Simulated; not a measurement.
# In2SrPb2, a composed functional: a self-consistent calculation at fixed positions

Program: an electronic-structure code (development build), plane waves with its own PAW datasets. The cell is a known structure type with other elements put in, then strained and with its atoms displaced. It was generated, and needn't be a real material.

## Input

Lengths are in Å, energies in eV and positions fractional. Keys for the starting density, mixing and convergence are left out.

```yaml
crystal:
  lattice:
    - [0.138708, 4.711186, 0.135574]
    - [4.677158, 0.138708, -0.005512]
    - [2.414848, 2.254872, -5.847468]
  atoms:
    - { symbol: In, position: [0.394825, 0.383325, 0.247874] }
    - { symbol: In, position: [0.622057, 0.610501, 0.752789] }
    - { symbol: Sr, position: [0.01927, 0.003303, 0.996334] }
    - { symbol: Pb, position: [0.749676, 0.236748, 0.506928] }
    - { symbol: Pb, position: [0.271843, 0.746722, 0.487624] }
kpoints:
  mp_grid: { grid: [4, 4, 3], shift: [0.5, 0.5, 0.5] }
magnetization:
  spin_polarized: false
scf:
  occupations: { method: fermi_dirac }
  lower_state_search: "off"
hamiltonian:
  pseudopotentials: { kind: paw }
  xc: { exchange: r2scan, correlation: pbe }
basis:
  ecutwfc: 500
```

## Result

- Free energy: -38615.1264 eV per cell, -7723.0253 eV per atom (its zero depends on the PAW datasets)
- Energy extrapolated to zero smearing: -38615.0920 eV per cell
- Valence electrons: 64
- k-points at the start of the run: 24
- Spin: not polarised

Electrons near each atom are the smooth valence density's integral over a sphere (radii in Å: In 1.40, Sr 1.40, Pb 1.40). The spheres may overlap, only waves up to 11 Å⁻¹ are summed, and the values aren't ionic charges.

| Atom | Electrons |
|---|---|
| In 1 | 11.73 |
| In 2 | 11.71 |
| Sr 3 | 8.00 |
| Pb 4 | 12.34 |
| Pb 5 | 12.35 |

Long-wave Fourier components of the smooth valence density, as its integral over the cell times exp(-iG·r), in electrons:

| h k l | d, Å | Re | Im |
|---|---|---|---|
| 0 0 1 | 5.905 | -15.2 | -0.22 |
| 1 0 0 | 4.455 | -9.87 | 0.09 |
| 0 1 1 | 4.351 | -6.05 | -0.18 |
| 0 1 0 | 4.336 | -7.75 | -0.40 |
| 1 0 1 | 4.282 | -6.47 | 0.08 |
| 1 1 1 | 3.415 | 4.85 | -1.25 |
| 1 -1 0 | 3.219 | 4.77 | 0.28 |
| 1 0 -1 | 3.107 | 16.8 | -1.37 |
| 0 1 2 | 3.018 | 14.5 | 0.17 |
| 1 1 0 | 3.007 | 21.8 | -0.96 |
| 0 1 -1 | 3.003 | 12.9 | -0.04 |
| 0 0 2 | 2.953 | 4.16 | 0.77 |
| 1 0 2 | 2.936 | 16.1 | -0.98 |
| 1 1 2 | 2.909 | 17.4 | -0.09 |

This state isn't known to be the ground state.
